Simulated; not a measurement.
# TmS2Na, r2SCAN: a self-consistent calculation at fixed positions

Program: an electronic-structure code (development build), plane waves with its own PAW datasets. The cell matches entry 4030531 of the Crystallography Open Database, at 1.021 times its volume per atom.

## Input

Lengths are in Å, energies in eV and positions fractional. Keys for the starting density, mixing and convergence are left out.

```yaml
crystal:
  lattice:
    - [1.97173265, 1.1383774, 6.63551304]
    - [-1.97173265, 1.1383774, 6.63551304]
    - [0.0, -2.27676486, 6.63551304]
  atoms:
    - { symbol: Tm, position: [0.0, 0.0, 0.0] }
    - { symbol: S, position: [0.25731, 0.25731, 0.25731] }
    - { symbol: S, position: [0.74269, 0.74269, 0.74269] }
    - { symbol: Na, position: [0.5, 0.5, 0.5] }
kpoints:
  mp_grid: { grid: [5, 5, 5], shift: [0.0, 0.0, 0.0] }
magnetization:
  spin_polarized: false
scf:
  occupations: { method: methfessel_paxton, width: 0.0422 }
hamiltonian:
  pseudopotentials: { kind: paw }
  xc: r2scan
basis:
  ecutwfc: 500
```

## Result

- Free energy: -16229.5897 eV per cell, -4057.3974 eV per atom (its zero depends on the PAW datasets)
- Energy extrapolated to zero smearing: -16229.5901 eV per cell
- Valence electrons: 44
- k-points at the start of the run: 63 (the crystal's symmetry wasn't imposed)
- Spin: not polarised

Electrons near each atom are the smooth valence density's integral over a sphere (radii in Å: Tm 1.40, S 1.32, Na 1.40). The spheres may overlap, only waves up to 11 Å⁻¹ are summed, and the values aren't ionic charges.

| Atom | Electrons |
|---|---|
| Tm 1 | 20.79 |
| S 2 | 5.39 |
| S 3 | 5.39 |
| Na 4 | 8.23 |

Long-wave Fourier components of the smooth valence density, as its integral over the cell times exp(-iG·r), in electrons:

| h k l | d, Å | Re | Im |
|---|---|---|---|
| 1 1 1 | 6.636 | 14.0 | 0.00 |
| 0 0 1 | 3.366 | 9.42 | 0.00 |
| 0 1 0 | 3.366 | 9.42 | 0.00 |
| 1 0 0 | 3.366 | 9.42 | 0.00 |
| 2 2 2 | 3.318 | 17.5 | 0.00 |
| 0 1 1 | 3.230 | 17.2 | 0.00 |
| 1 0 1 | 3.230 | 17.2 | 0.00 |
| 1 1 0 | 3.230 | 17.2 | 0.00 |
| 1 1 2 | 2.816 | 26.3 | 0.00 |
| 1 2 1 | 2.816 | 26.3 | 0.00 |
| 2 1 1 | 2.816 | 26.3 | 0.00 |
| 1 2 2 | 2.592 | 7.16 | 0.00 |
| 2 1 2 | 2.592 | 7.16 | 0.00 |
| 2 2 1 | 2.592 | 7.16 | 0.00 |

This state isn't known to be the ground state.
